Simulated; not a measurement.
# O3YCr, HSE06: a self-consistent calculation at fixed positions

Program: an electronic-structure code (development build), plane waves with its own PAW datasets. The cell is a known structure type with other elements put in, at an estimated volume. It was generated, and needn't be a real material.

## Input

Lengths are in Å, energies in eV and positions fractional. Keys for the starting density, mixing and convergence are left out.

```yaml
crystal:
  lattice:
    - [3.81628941, 0.0, 0.0]
    - [0.0, 3.81628941, 0.0]
    - [0.0, 0.0, 3.81628941]
  atoms:
    - { symbol: O, position: [0.5, 0.5, 0.0] }
    - { symbol: O, position: [0.0, 0.5, 0.5] }
    - { symbol: O, position: [0.5, 0.0, 0.5] }
    - { symbol: "Y", position: [0.0, 0.0, 0.0] }
    - { symbol: Cr, position: [0.5, 0.5, 0.5], spin: 3.0 }
kpoints:
  mp_grid: { grid: [5, 5, 5], shift: [0, 0, 0] }
magnetization:
  spin_polarized: true
scf:
  occupations: { method: fermi_dirac }
hamiltonian:
  pseudopotentials: { kind: paw }
  xc: hse06
basis:
  ecutwfc: 420
```

## Result

- Free energy: -8935.7468 eV per cell, -1787.1494 eV per atom (its zero depends on the PAW datasets)
- Energy extrapolated to zero smearing: -8935.7468 eV per cell
- Valence electrons: 43
- k-points at the start of the run: 10
- Spin: collinear
- Total spin moment of the cell: about 3.0 μB

Electrons near each atom are the smooth valence density's integral over a sphere (radii in Å: O 0.95, Y 1.40, Cr 1.40). The spheres may overlap, only waves up to 11 Å⁻¹ are summed, and the values aren't ionic charges. The spin moments are the program's own, from other spheres that don't overlap.

| Atom | Electrons | Spin moment, μB |
|---|---|---|
| O 1 | 5.80 | 0.04 |
| O 2 | 5.80 | 0.04 |
| O 3 | 5.80 | 0.04 |
| Y 4 | 8.52 | 0.02 |
| Cr 5 | 14.83 | 2.33 |

Long-wave Fourier components of the smooth valence density, as its integral over the cell times exp(-iG·r), in electrons:

| h k l | d, Å | Re | Im |
|---|---|---|---|
| 0 0 1 | 3.816 | -9.23 | 0.00 |
| 0 1 0 | 3.816 | -9.23 | 0.00 |
| 1 0 0 | 3.816 | -9.23 | 0.00 |
| 0 1 1 | 2.699 | 8.94 | 0.00 |
| 0 1 -1 | 2.699 | 8.94 | 0.00 |
| 1 0 1 | 2.699 | 8.94 | 0.00 |
| 1 0 -1 | 2.699 | 8.94 | 0.00 |
| 1 1 0 | 2.699 | 8.94 | 0.00 |
| 1 -1 0 | 2.699 | 8.94 | 0.00 |
| 1 1 1 | 2.203 | 6.47 | 0.00 |
| 1 1 -1 | 2.203 | 6.47 | 0.00 |
| 1 -1 1 | 2.203 | 6.47 | 0.00 |
| 1 -1 -1 | 2.203 | 6.47 | 0.00 |
| 0 0 2 | 1.908 | 17.3 | 0.00 |

This state isn't known to be the ground state. A hybrid can settle in a wrong state on a partly filled d or f shell, so these values are doubtful.
